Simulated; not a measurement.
# Y2Ir4, r2SCAN with spin-orbit coupling: a self-consistent calculation at fixed positions

Program: an electronic-structure code (development build), plane waves with its own PAW datasets. The cell is strained, with displaced atoms. It was generated, and needn't be a real material.

## Input

Lengths are in Å, energies in eV and positions fractional. Keys for the starting density, mixing and convergence are left out.

```yaml
crystal:
  lattice:
    - [-0.001079, 3.786899, 3.792418]
    - [3.788678, 0.001206, 3.790134]
    - [3.793561, 3.789497, -0.003677]
  atoms:
    - { symbol: "Y", position: [0.026842, 0.957176, 0.966473] }
    - { symbol: "Y", position: [0.25153, 0.230365, 0.245139] }
    - { symbol: Ir, position: [0.690605, 0.545993, 0.611263], spin: 1, spin_axis: [0.70749, 0.70673, -0.00069] }
    - { symbol: Ir, position: [0.096405, 0.621323, 0.677738], spin: 1, spin_axis: [0.70749, 0.70673, -0.00069] }
    - { symbol: Ir, position: [0.660602, 0.597254, 0.129409], spin: 1, spin_axis: [0.70749, 0.70673, -0.00069] }
    - { symbol: Ir, position: [0.611885, 0.148201, 0.613813], spin: 1, spin_axis: [0.70749, 0.70673, -0.00069] }
kpoints:
  mp_grid: { grid: [4, 4, 4], shift: [0.5, 0.0, 0.5] }
magnetization:
  noncollinear: true
  spin_orbit: true
scf:
  occupations: { method: fermi_dirac }
hamiltonian:
  pseudopotentials: { kind: paw_fr }
  xc: r2scan
basis:
  ecutwfc: 500
```

## Result

- Free energy: -55409.3483 eV per cell, -9234.8914 eV per atom (its zero depends on the PAW datasets)
- Energy extrapolated to zero smearing: -55409.2766 eV per cell
- Valence electrons: 90
- k-points at the start of the run: 64
- Spin: spinor wavefunctions, with every site's spin moment under 0.01 μB

Electrons near each atom are the smooth valence density's integral over a sphere (radii in Å: Y 1.40, Ir 1.40). The spheres may overlap, only waves up to 11 Å⁻¹ are summed, and the values aren't ionic charges.

| Atom | Electrons |
|---|---|
| Y 1 | 9.02 |
| Y 2 | 8.99 |
| Ir 3 | 16.30 |
| Ir 4 | 16.28 |
| Ir 5 | 16.29 |
| Ir 6 | 16.26 |

Long-wave Fourier components of the smooth valence density, as its integral over the cell times exp(-iG·r), in electrons:

| h k l | d, Å | Re | Im |
|---|---|---|---|
| 0 0 1 | 4.381 | -9.17 | 13.4 |
| 1 0 0 | 4.378 | -3.71 | 15.6 |
| 1 1 1 | 4.376 | -16.0 | -5.49 |
| 0 1 0 | 4.374 | -16.8 | 4.40 |
| 1 1 0 | 3.793 | -1.25 | -0.29 |
| 0 1 1 | 3.792 | 1.46 | 4.49 |
| 1 0 1 | 3.788 | 2.80 | 0.42 |
| 1 0 -1 | 2.684 | 8.85 | -8.65 |
| 1 1 2 | 2.681 | 7.60 | -1.51 |
| 0 1 -1 | 2.681 | 8.02 | 7.39 |
| 2 1 1 | 2.680 | 8.66 | 1.17 |
| 1 2 1 | 2.679 | 9.91 | -0.68 |
| 1 -1 0 | 2.678 | 4.75 | -16.3 |
| 1 1 -1 | 2.288 | 15.0 | -11.6 |

This state isn't known to be the ground state.
